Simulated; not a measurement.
# BaMnAg2Se4, PBE with spin-orbit coupling: a self-consistent calculation at fixed positions

Program: an electronic-structure code (development build), plane waves with its own PAW datasets. The cell is a known structure type with other elements put in, at an estimated volume. It was generated, and needn't be a real material.

## Input

Lengths are in Å, energies in eV and positions fractional. Keys for the starting density, mixing and convergence are left out.

```yaml
crystal:
  lattice:
    - [-3.490155, 3.67851, 4.089604]
    - [3.490155, -3.67851, 4.089604]
    - [3.490155, 3.67851, -4.089604]
  atoms:
    - { symbol: Ba, position: [0.0, 0.0, 0.0] }
    - { symbol: Mn, position: [0.5, 0.5, 0.0], spin: 4.5, spin_axis: [-0.0164, -0.78655, -0.61731] }
    - { symbol: Ag, position: [0.69269, 0.19269, 0.5] }
    - { symbol: Ag, position: [0.30731, 0.80731, 0.5] }
    - { symbol: Se, position: [0.52386, 0.53313, 0.40103] }
    - { symbol: Se, position: [0.1321, 0.12283, 0.59897] }
    - { symbol: Se, position: [0.47614, 0.87717, 0.00927] }
    - { symbol: Se, position: [0.8679, 0.46687, 0.99073] }
kpoints:
  mp_grid: { grid: [4, 4, 4], shift: [0.0, 0.0, 0.0] }
magnetization:
  noncollinear: true
  spin_orbit: true
scf:
  occupations: { method: fermi_dirac }
hamiltonian:
  pseudopotentials: { kind: paw_fr }
  xc: pbe
basis:
  ecutwfc: 420
```

## Result

- Free energy: -46921.2400 eV per cell, -5865.1550 eV per atom (its zero depends on the PAW datasets)
- Energy extrapolated to zero smearing: -46921.1652 eV per cell
- Valence electrons: 127
- k-points at the start of the run: 64
- Spin: spinor wavefunctions
- Total spin moment of the cell: about (0.0, -3.5, -0.1) μB

Electrons near each atom are the smooth valence density's integral over a sphere (radii in Å: Ba 1.40, Mn 1.40, Ag 1.40, Se 1.40). The spheres may overlap, only waves up to 11 Å⁻¹ are summed, and the values aren't ionic charges. The spin moments are the program's own, under a smooth weight round each atom that overlaps its neighbours', so an atom can show some of a neighbour's spin and they needn't add up to the total.

| Atom | Electrons | Spin moment (x, y, z), μB |
|---|---|---|
| Ba 1 | 7.33 | 0.00, -0.01, 0.00 |
| Mn 2 | 14.20 | -0.02, -3.44, -0.08 |
| Ag 3 | 18.02 | 0.00, 0.04, 0.00 |
| Ag 4 | 18.02 | 0.00, 0.04, 0.00 |
| Se 5 | 15.04 | 0.00, 0.05, 0.00 |
| Se 6 | 15.04 | 0.00, 0.05, 0.00 |
| Se 7 | 15.04 | 0.00, 0.05, 0.00 |
| Se 8 | 15.04 | 0.00, 0.05, 0.00 |

Long-wave Fourier components of the smooth valence density, as its integral over the cell times exp(-iG·r), in electrons:

| h k l | d, Å | Re | Im |
|---|---|---|---|
| 0 1 -1 | 5.470 | -26.8 | 0.00 |
| 1 0 0 | 5.470 | -26.8 | 0.00 |
| 0 1 0 | 5.310 | -2.04 | 0.00 |
| 1 0 -1 | 5.310 | -2.04 | 0.00 |
| 0 0 1 | 5.064 | -7.95 | 0.00 |
| 1 -1 0 | 5.064 | -7.95 | 0.00 |
| 1 1 -1 | 4.090 | -33.8 | 0.00 |
| 1 -1 1 | 3.679 | 6.60 | 0.00 |
| 1 -1 -1 | 3.490 | 2.99 | 0.00 |
| 0 2 -1 | 3.182 | 31.7 | 34.0 |
| 1 1 0 | 3.182 | 31.7 | -34.0 |
| 1 1 -2 | 3.182 | 31.7 | -34.0 |
| 2 0 -1 | 3.182 | 31.7 | 34.0 |
| 0 1 -2 | 3.024 | 6.51 | 23.4 |

This state isn't known to be the ground state.
